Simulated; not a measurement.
# Sc4Sb4Re2, PBEsol with spin-orbit coupling: a self-consistent calculation at fixed positions

Program: an electronic-structure code (development build), plane waves with its own PAW datasets. The cell is a known structure type with other elements put in, then strained and with its atoms displaced. It was generated, and needn't be a real material.

## Input

Lengths are in Å, energies in eV and positions fractional. Keys for the starting density, mixing and convergence are left out.

```yaml
crystal:
  lattice:
    - [7.469184, 0.108009, -0.055451]
    - [0.108009, 7.487147, 0.038989]
    - [-0.030342, 0.021334, 4.160323]
  atoms:
    - { symbol: Sc, position: [0.16268, 0.70903, 0.514362] }
    - { symbol: Sc, position: [0.324304, 0.179457, 0.532023] }
    - { symbol: Sc, position: [0.822543, 0.31512, 0.527899] }
    - { symbol: Sc, position: [0.662526, 0.827116, 0.500701] }
    - { symbol: Sb, position: [0.372677, 0.864427, 0.037755] }
    - { symbol: Sb, position: [0.107642, 0.387893, 0.026137] }
    - { symbol: Sb, position: [0.63102, 0.126084, 0.008107] }
    - { symbol: Sb, position: [0.866936, 0.614794, 0.009337] }
    - { symbol: Re, position: [0.007239, 0.999669, 0.012966] }
    - { symbol: Re, position: [0.495965, 0.516977, 0.978511] }
kpoints:
  mp_grid: { grid: [3, 3, 4], shift: [0.5, 0.5, 0.0] }
magnetization:
  noncollinear: true
  spin_orbit: true
scf:
  occupations: { method: fermi_dirac, width: 0.0119 }
hamiltonian:
  pseudopotentials: { kind: paw_fr }
  xc: pbesol
basis:
  ecutwfc: 420
```

## Result

- Free energy: -55614.2188 eV per cell, -5561.4219 eV per atom (its zero depends on the PAW datasets)
- Energy extrapolated to zero smearing: -55614.2159 eV per cell
- Valence electrons: 134
- k-points at the start of the run: 19
- Spin: spinor wavefunctions, with every site's spin moment under 0.01 μB

Electrons near each atom are the smooth valence density's integral over a sphere (radii in Å: Sc 1.40, Sb 1.40, Re 1.40). The spheres may overlap, only waves up to 11 Å⁻¹ are summed, and the values aren't ionic charges.

| Atom | Electrons |
|---|---|
| Sc 1 | 9.47 |
| Sc 2 | 9.40 |
| Sc 3 | 9.48 |
| Sc 4 | 9.47 |
| Sb 5 | 13.36 |
| Sb 6 | 13.38 |
| Sb 7 | 13.29 |
| Sb 8 | 13.40 |
| Re 9 | 13.20 |
| Re 10 | 13.21 |

Long-wave Fourier components of the smooth valence density, as its integral over the cell times exp(-iG·r), in electrons:

| h k l | d, Å | Re | Im |
|---|---|---|---|
| 0 1 0 | 7.484 | 0.42 | 2.51 |
| 1 0 0 | 7.466 | 0.86 | 0.87 |
| 1 1 0 | 5.364 | -4.26 | -4.02 |
| 1 -1 0 | 5.211 | -10.0 | 0.33 |
| 0 0 1 | 4.160 | 33.6 | -1.29 |
| 0 2 0 | 3.742 | 0.96 | -0.08 |
| 2 0 0 | 3.733 | 4.50 | -1.62 |
| 1 0 -1 | 3.657 | 2.26 | 2.40 |
| 0 1 1 | 3.652 | -0.83 | -1.35 |
| 0 1 -1 | 3.620 | -5.74 | 3.40 |
| 1 0 1 | 3.611 | -0.26 | -0.73 |
| 1 2 0 | 3.385 | 12.2 | 4.42 |
| 2 1 0 | 3.380 | -7.75 | -1.80 |
| 1 -2 0 | 3.307 | -8.10 | -1.26 |

This state isn't known to be the ground state.
